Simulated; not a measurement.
# PbTiO3, a composed functional: a self-consistent calculation at fixed positions

Program: an electronic-structure code (development build), plane waves with its own PAW datasets. The cell matches entry 1011028 of the Crystallography Open Database, at 1.028 times its volume per atom.

## Input

Lengths are in Å, energies in eV and positions fractional. Keys for the starting density, mixing and convergence are left out.

```yaml
crystal:
  lattice:
    - [4.03627323, 0.0, 0.0]
    - [0.0, 4.24918664, 0.0]
    - [0.0, 0.0, 3.91013969]
  atoms:
    - { symbol: Pb, position: [0.0, 0.0, 0.0] }
    - { symbol: Ti, position: [0.5, 0.5, 0.5], spin: 1.0 }
    - { symbol: O, position: [0.5, 0.5, 0.0] }
    - { symbol: O, position: [0.5, 0.0, 0.5] }
    - { symbol: O, position: [0.0, 0.5, 0.5] }
kpoints:
  mp_grid: { grid: [3, 3, 3], shift: [0, 0, 0] }
magnetization:
  spin_polarized: true
scf:
  occupations: { method: fermi_dirac, width: 0.0163 }
hamiltonian:
  pseudopotentials: { kind: paw }
  xc: { preset: r2scan0, exx: 0.131 }
basis:
  ecutwfc: 500
```

## Result

The hybrid ran on the mesh above. Its free energy and density were then corrected to a 5×4×5 mesh, by adding the change that an r2SCAN run showed between the two meshes.

- Free energy: -16132.4461 eV per cell, -3226.4892 eV per atom (its zero depends on the PAW datasets)
- Valence electrons: 44
- k-points at the start of the run: 8
- Spin: collinear, with every site's spin moment under 0.01 μB

Electrons near each atom are the smooth valence density's integral over a sphere (radii in Å: Pb 1.40, Ti 1.40, O 0.95). The spheres may overlap, only waves up to 11 Å⁻¹ are summed, and the values aren't ionic charges.

| Atom | Electrons |
|---|---|
| Pb 1 | 11.69 |
| Ti 2 | 11.37 |
| O 3 | 5.73 |
| O 4 | 5.65 |
| O 5 | 5.69 |

Long-wave Fourier components of the smooth valence density, as the integral over the cell of the density times exp(-iG·r), in electrons:

| h k l | d, Å | Re | Im |
|---|---|---|---|
| 0 1 0 | 4.249 | -4.34 | 0.00 |
| 1 0 0 | 4.036 | -4.32 | 0.00 |
| 0 0 1 | 3.910 | -4.31 | 0.00 |
| 1 1 0 | 2.926 | 9.69 | 0.00 |
| 1 -1 0 | 2.926 | 9.69 | 0.00 |
| 0 1 1 | 2.877 | 9.52 | 0.00 |
| 0 1 -1 | 2.877 | 9.52 | 0.00 |
| 1 0 1 | 2.808 | 9.28 | 0.00 |
| 1 0 -1 | 2.808 | 9.28 | 0.00 |
| 1 1 1 | 2.343 | 11.0 | 0.00 |
| 1 1 -1 | 2.343 | 11.0 | 0.00 |
| 1 -1 1 | 2.343 | 11.0 | 0.00 |
| 1 -1 -1 | 2.343 | 11.0 | 0.00 |
| 0 2 0 | 2.125 | 19.8 | 0.00 |

This state isn't known to be the ground state. A hybrid can settle in a wrong state on a partly filled d or f shell, so these values are doubtful.
